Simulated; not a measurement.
# Rb2O6N2, r2SCAN: a self-consistent calculation at fixed positions

Program: an electronic-structure code (development build), plane waves with its own PAW datasets. The cell is strained, with displaced atoms. It was generated, and needn't be a real material.

## Input

Lengths are in Å, energies in eV and positions fractional. Keys for the starting density, mixing and convergence are left out.

```yaml
crystal:
  lattice:
    - [5.812106, 0.003873, -0.018666]
    - [0.003541, 5.235146, -0.075093]
    - [-0.015804, -0.069542, 4.994386]
  atoms:
    - { symbol: Rb, position: [0.997116, 0.493628, 0.626231] }
    - { symbol: Rb, position: [0.492017, 0.996816, 0.375838] }
    - { symbol: O, position: [0.995103, 0.990088, 0.285073] }
    - { symbol: O, position: [0.503983, 0.487871, 0.756291] }
    - { symbol: O, position: [0.166862, 0.990296, 0.848883] }
    - { symbol: O, position: [0.809208, 0.99371, 0.855647] }
    - { symbol: O, position: [0.68195, 0.500182, 0.141743] }
    - { symbol: O, position: [0.314268, 0.533331, 0.146961] }
    - { symbol: "N", position: [0.990246, 0.029818, 0.021651] }
    - { symbol: "N", position: [0.517088, 0.516894, 0.032396] }
kpoints:
  mp_grid: { grid: [3, 4, 4], shift: [0.5, 0.0, 0.5] }
magnetization:
  spin_polarized: false
scf:
  occupations: { method: fermi_dirac, width: 0.0531 }
  lower_state_search: "off"
hamiltonian:
  pseudopotentials: { kind: paw }
  xc: r2scan
basis:
  ecutwfc: 500
```

## Result

- Free energy: -10729.2011 eV per cell, -1072.9201 eV per atom (its zero depends on the PAW datasets)
- Energy extrapolated to zero smearing: -10729.2011 eV per cell
- Valence electrons: 64
- k-points at the start of the run: 24
- Spin: not polarised

Electrons near each atom are the smooth valence density's integral over a sphere (radii in Å: Rb 1.40, O 0.95, N 1.02). The spheres may overlap, only waves up to 11 Å⁻¹ are summed, and the values aren't ionic charges.

| Atom | Electrons |
|---|---|
| Rb 1 | 7.47 |
| Rb 2 | 7.47 |
| O 3 | 5.78 |
| O 4 | 5.76 |
| O 5 | 5.77 |
| O 6 | 5.79 |
| O 7 | 6.35 |
| O 8 | 5.88 |
| N 9 | 5.86 |
| N 10 | 6.82 |

Long-wave Fourier components of the smooth valence density, as the integral over the cell of the density times exp(-iG·r), in electrons:

| h k l | d, Å | Re | Im |
|---|---|---|---|
| 1 0 0 | 5.812 | 0.28 | 0.99 |
| 0 1 0 | 5.234 | 0.04 | 1.16 |
| 0 0 1 | 4.993 | 10.8 | -0.83 |
| 1 1 0 | 3.892 | 15.5 | -1.01 |
| 1 -1 0 | 3.887 | 13.3 | 0.71 |
| 1 0 -1 | 3.799 | -0.65 | -3.51 |
| 1 0 1 | 3.775 | -1.59 | 5.51 |
| 0 1 -1 | 3.665 | -2.72 | 2.00 |
| 0 1 1 | 3.563 | 0.01 | -0.60 |
| 1 1 -1 | 3.108 | 16.7 | 0.65 |
| 1 -1 1 | 3.092 | 15.6 | 1.07 |
| 1 -1 -1 | 3.042 | 14.0 | 1.01 |
| 1 1 1 | 3.032 | 15.2 | -1.74 |
| 2 0 0 | 2.906 | 10.7 | -0.56 |

This state isn't known to be the ground state.
